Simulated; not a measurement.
# I2O2Br2Cl, a composed functional: a self-consistent calculation at fixed positions

Program: an electronic-structure code (development build), plane waves with its own PAW datasets. The cell is a crystal's, with a point defect. It was generated, and needn't be a real material.

## Input

Lengths are in Å, energies in eV and positions fractional. Keys for the starting density, mixing and convergence are left out.

```yaml
crystal:
  lattice:
    - [4.164149, -0.010195, 0.010131]
    - [-0.009092, 3.687347, 0.018841]
    - [0.02164, 0.045128, 8.949979]
  atoms:
    - { symbol: I, position: [0.970673, 0.487838, 0.131781] }
    - { symbol: I, position: [0.532262, 0.998799, 0.867948] }
    - { symbol: O, position: [0.01861, 0.009093, 0.976478] }
    - { symbol: O, position: [0.403492, 0.56903, 0.994509] }
    - { symbol: Br, position: [0.036026, 0.912057, 0.349597] }
    - { symbol: Br, position: [0.510662, 0.507703, 0.667956] }
    - { symbol: Cl, position: [0.010757, 0.854707, 0.735115] }
kpoints:
  mp_grid: { grid: [4, 5, 2], shift: [0.0, 0.0, 0.0] }
magnetization:
  spin_polarized: false
scf:
  occupations: { method: fermi_dirac }
  lower_state_search: "off"
hamiltonian:
  pseudopotentials: { kind: paw }
  xc:
    exchange: { pbe: { weight: 1.0, kappa: 0.776, mu: 0.1688 } }
    correlation: lyp
basis:
  ecutwfc: 420
```

## Result

- Free energy: -22617.4761 eV per cell, -3231.0680 eV per atom (its zero depends on the PAW datasets)
- Energy extrapolated to zero smearing: -22617.4308 eV per cell
- Valence electrons: 67
- k-points at the start of the run: 22
- Spin: not polarised

Electrons near each atom are the smooth valence density's integral over a sphere (radii in Å: I 1.40, O 0.95, Br 1.40, Cl 1.28). The spheres may overlap, only waves up to 11 Å⁻¹ are summed, and the values aren't ionic charges.

| Atom | Electrons |
|---|---|
| I 1 | 15.06 |
| I 2 | 15.30 |
| O 3 | 5.63 |
| O 4 | 5.67 |
| Br 5 | 6.08 |
| Br 6 | 6.35 |
| Cl 7 | 6.48 |

Long-wave Fourier components of the smooth valence density, as its integral over the cell times exp(-iG·r), in electrons:

| h k l | d, Å | Re | Im |
|---|---|---|---|
| 0 0 1 | 8.950 | 25.4 | 7.79 |
| 0 0 2 | 4.475 | -0.88 | 1.27 |
| 1 0 0 | 4.164 | 5.68 | 0.21 |
| 1 0 1 | 3.783 | -0.48 | -18.5 |
| 1 0 -1 | 3.768 | 0.76 | 18.5 |
| 0 1 0 | 3.687 | 2.41 | 6.63 |
| 0 1 1 | 3.421 | -2.56 | 13.6 |
| 0 1 -1 | 3.397 | 2.58 | -14.0 |
| 1 0 2 | 3.056 | -1.39 | -17.2 |
| 1 0 -2 | 3.041 | -3.20 | 11.2 |
| 0 0 3 | 2.983 | -0.98 | -2.05 |
| 0 1 2 | 2.860 | -2.78 | 22.7 |
| 0 1 -2 | 2.832 | 0.44 | -25.1 |
| 1 -1 0 | 2.767 | -6.07 | 0.02 |

This state isn't known to be the ground state.
